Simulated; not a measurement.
# Cd3Nb, PBE: a self-consistent calculation at fixed positions

Program: an electronic-structure code (development build), plane waves with its own PAW datasets. The cell is disordered. It was generated, and needn't be a real material.

## Input

Lengths are in Å, energies in eV and positions fractional. Keys for the starting density, mixing and convergence are left out.

```yaml
crystal:
  lattice:
    - [4.556761, -0.337884, 0.467071]
    - [0.245989, 4.144109, 1.38146]
    - [-0.345335, 0.527101, 4.43186]
  atoms:
    - { symbol: Cd, position: [0.246525, 0.189443, 0.79986] }
    - { symbol: Cd, position: [0.959236, 0.20241, 0.296739] }
    - { symbol: Cd, position: [0.748524, 0.882451, 0.968804] }
    - { symbol: Nb, position: [0.725916, 0.56047, 0.610059] }
kpoints:
  mp_grid: { grid: [4, 5, 5], shift: [0.5, 0.5, 0.5] }
magnetization:
  spin_polarized: false
scf:
  occupations: { method: fermi_dirac }
  lower_state_search: "off"
hamiltonian:
  pseudopotentials: { kind: paw }
  xc: pbe
basis:
  ecutwfc: 420
```

## Result

- Free energy: -29311.0563 eV per cell, -7327.7641 eV per atom (its zero depends on the PAW datasets)
- Energy extrapolated to zero smearing: -29310.9975 eV per cell
- Valence electrons: 73
- k-points at the start of the run: 50
- Spin: not polarised

Electrons near each atom are the smooth valence density's integral over a sphere (radii in Å: Cd 1.40, Nb 1.40). The spheres may overlap, only waves up to 11 Å⁻¹ are summed, and the values aren't ionic charges.

| Atom | Electrons |
|---|---|
| Cd 1 | 19.13 |
| Cd 2 | 19.13 |
| Cd 3 | 19.34 |
| Nb 4 | 11.49 |

Long-wave Fourier components of the smooth valence density, as its integral over the cell times exp(-iG·r), in electrons:

| h k l | d, Å | Re | Im |
|---|---|---|---|
| 1 0 0 | 4.592 | 14.8 | 13.7 |
| 0 0 1 | 4.063 | 8.99 | 8.65 |
| 0 1 0 | 3.971 | 13.9 | -15.8 |
| 0 1 1 | 3.727 | 13.0 | 5.89 |
| 1 0 1 | 3.056 | 6.13 | -10.1 |
| 1 0 -1 | 3.030 | -12.3 | 15.8 |
| 1 1 0 | 3.023 | -16.0 | -13.4 |
| 1 -1 0 | 2.985 | 25.3 | 12.8 |
| 1 1 1 | 2.923 | -17.0 | -4.87 |
| 1 -1 -1 | 2.866 | -8.78 | -6.14 |
| 0 1 -1 | 2.383 | 14.8 | 6.40 |
| 2 0 0 | 2.296 | -16.7 | 3.23 |
| 0 1 2 | 2.227 | 10.8 | 33.9 |
| 0 2 1 | 2.181 | -0.24 | 14.9 |

This state isn't known to be the ground state.
